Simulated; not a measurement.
# Ag4Te8Ga4, a composed functional: a self-consistent calculation at fixed positions

Program: an electronic-structure code (development build), plane waves with its own PAW datasets. The cell is a slab in vacuum. It was generated, and needn't be a real material.

## Input

Lengths are in Å, energies in eV and positions fractional. Keys for the starting density, mixing and convergence are left out.

```yaml
crystal:
  lattice:
    - [6.29852, 0.0, 0.0]
    - [-0.094203, -6.119088, 0.0]
    - [0.0, 0.0, 27.37249082]
  atoms:
    - { symbol: Ag, position: [0.553123, 0.446984, 0.47422471] }
    - { symbol: Ag, position: [0.118505, 0.954961, 0.68946925] }
    - { symbol: Ag, position: [0.583429, 0.912352, 0.37440939] }
    - { symbol: Ag, position: [0.044085, 0.457808, 0.58090358] }
    - { symbol: Te, position: [0.796986, 0.694815, 0.41948276] }
    - { symbol: Te, position: [0.424251, 0.174102, 0.63917216] }
    - { symbol: Te, position: [0.307496, 0.607082, 0.31053075] }
    - { symbol: Te, position: [0.839383, 0.199688, 0.53534865] }
    - { symbol: Te, position: [0.344476, 0.183681, 0.42694402] }
    - { symbol: Te, position: [0.841281, 0.699179, 0.6266544] }
    - { symbol: Te, position: [0.802102, 0.210052, 0.31386845] }
    - { symbol: Te, position: [0.324724, 0.718952, 0.52529991] }
    - { symbol: Ga, position: [0.080977, 0.910424, 0.46577631] }
    - { symbol: Ga, position: [0.636017, 0.495819, 0.68256389] }
    - { symbol: Ga, position: [0.076547, 0.462754, 0.3666547] }
    - { symbol: Ga, position: [0.599072, 0.955221, 0.58622874] }
kpoints:
  mp_grid: { grid: [3, 3, 1], shift: [0.0, 0.0, 0.0] }
magnetization:
  spin_polarized: false
scf:
  occupations: { method: fermi_dirac }
  lower_state_search: "off"
hamiltonian:
  pseudopotentials: { kind: paw }
  xc: { exchange: pbe, correlation: none }
efield:
  axis: 3
  dipole_correction: true
basis:
  ecutwfc: 420
```

## Result

- Free energy: -100279.8626 eV per cell, -6267.4914 eV per atom (its zero depends on the PAW datasets)
- Energy extrapolated to zero smearing: -100279.7312 eV per cell
- Valence electrons: 256
- k-points at the start of the run: 5
- Spin: not polarised

Electrons near each atom are the smooth valence density's integral over a sphere (radii in Å: Ag 1.40, Te 1.40, Ga 1.40). The spheres may overlap, only waves up to 11 Å⁻¹ are summed, and the values aren't ionic charges.

| Atom | Electrons |
|---|---|
| Ag 1 | 18.31 |
| Ag 2 | 17.88 |
| Ag 3 | 18.31 |
| Ag 4 | 18.43 |
| Te 5 | 14.44 |
| Te 6 | 14.32 |
| Te 7 | 14.12 |
| Te 8 | 14.32 |
| Te 9 | 14.28 |
| Te 10 | 14.51 |
| Te 11 | 13.98 |
| Te 12 | 14.25 |
| Ga 13 | 12.07 |
| Ga 14 | 12.01 |
| Ga 15 | 12.16 |
| Ga 16 | 12.43 |

Long-wave Fourier components of the smooth valence density, as its integral over the cell times exp(-iG·r), in electrons:

| h k l | d, Å | Re | Im |
|---|---|---|---|
| 0 0 1 | 27.372 | -186 | 1.77 |
| 0 0 2 | 13.686 | 42.7 | -1.90 |
| 0 0 3 | 9.124 | 47.7 | -0.72 |
| 0 0 4 | 6.843 | -39.0 | 4.61 |
| 1 0 0 | 6.298 | -6.54 | 9.05 |
| 1 0 1 | 6.137 | 7.30 | 0.98 |
| 1 0 -1 | 6.137 | 6.38 | -17.6 |
| 0 1 0 | 6.119 | -6.47 | 6.75 |
| 0 1 1 | 5.972 | 4.50 | 4.44 |
| 0 1 -1 | 5.972 | 7.90 | -15.0 |
| 1 0 2 | 5.721 | -4.01 | -9.28 |
| 1 0 -2 | 5.721 | -7.95 | 17.0 |
| 0 1 2 | 5.586 | -8.49 | -1.95 |
| 0 1 -2 | 5.586 | -3.37 | 5.15 |

This state isn't known to be the ground state.
